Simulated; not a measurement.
# Au2Br6Cs2, r2SCAN: a self-consistent calculation at fixed positions

Program: an electronic-structure code (development build), plane waves with its own PAW datasets. The cell is disordered. It was generated, and needn't be a real material.

## Input

Lengths are in Å, energies in eV and positions fractional. Keys for the starting density, mixing and convergence are left out.

```yaml
crystal:
  lattice:
    - [7.99107, 1.818081, 0.142633]
    - [0.745645, 6.703073, 0.969232]
    - [0.404656, -0.105646, 7.354139]
  atoms:
    - { symbol: Au, position: [0.370485, 0.785087, 0.511487] }
    - { symbol: Au, position: [0.76271, 0.520048, 0.19438] }
    - { symbol: Br, position: [0.549815, 0.992343, 0.765753] }
    - { symbol: Br, position: [0.786234, 0.692464, 0.54528] }
    - { symbol: Br, position: [0.742962, 0.021969, 0.107057] }
    - { symbol: Br, position: [0.99648, 0.696113, 0.940861] }
    - { symbol: Br, position: [0.4126, 0.828749, 0.099614] }
    - { symbol: Br, position: [0.630432, 0.360594, 0.602002] }
    - { symbol: Cs, position: [0.065174, 0.189628, 0.798126] }
    - { symbol: Cs, position: [0.317079, 0.344585, 0.267327] }
kpoints:
  mp_grid: { grid: [3, 3, 3], shift: [0.0, 0.5, 0.0] }
magnetization:
  spin_polarized: false
scf:
  occupations: { method: fermi_dirac }
  lower_state_search: "off"
hamiltonian:
  pseudopotentials: { kind: paw }
  xc: r2scan
basis:
  ecutwfc: 500
```

## Result

- Free energy: -54458.5408 eV per cell, -5445.8541 eV per atom (its zero depends on the PAW datasets)
- Energy extrapolated to zero smearing: -54458.4195 eV per cell
- Valence electrons: 98
- k-points at the start of the run: 14
- Spin: not polarised

Electrons near each atom are the smooth valence density's integral over a sphere (radii in Å: Au 1.40, Br 1.40, Cs 1.40). The spheres may overlap, only waves up to 11 Å⁻¹ are summed, and the values aren't ionic charges.

| Atom | Electrons |
|---|---|
| Au 1 | 17.57 |
| Au 2 | 17.52 |
| Br 3 | 5.92 |
| Br 4 | 5.95 |
| Br 5 | 5.98 |
| Br 6 | 6.00 |
| Br 7 | 5.98 |
| Br 8 | 5.91 |
| Cs 9 | 6.68 |
| Cs 10 | 6.67 |

Long-wave Fourier components of the smooth valence density, as its integral over the cell times exp(-iG·r), in electrons:

| h k l | d, Å | Re | Im |
|---|---|---|---|
| 1 0 0 | 7.742 | -14.9 | 10.7 |
| 0 0 1 | 7.297 | -4.68 | -9.20 |
| 0 1 0 | 6.393 | -7.70 | 18.0 |
| 1 1 0 | 5.961 | -4.17 | -24.6 |
| 1 0 1 | 5.379 | 24.9 | 14.9 |
| 1 0 -1 | 5.244 | 6.61 | 7.47 |
| 0 1 1 | 5.119 | 3.82 | 7.93 |
| 1 1 1 | 4.942 | -16.3 | 12.5 |
| 0 1 -1 | 4.549 | -1.23 | -26.1 |
| 1 1 -1 | 4.348 | -3.54 | 7.84 |
| 1 -1 0 | 4.297 | -11.0 | -5.96 |
| 2 1 0 | 3.917 | -5.90 | -1.13 |
| 2 0 0 | 3.871 | -13.3 | 15.3 |
| 1 -1 -1 | 3.813 | 13.8 | -0.57 |

This state isn't known to be the ground state.
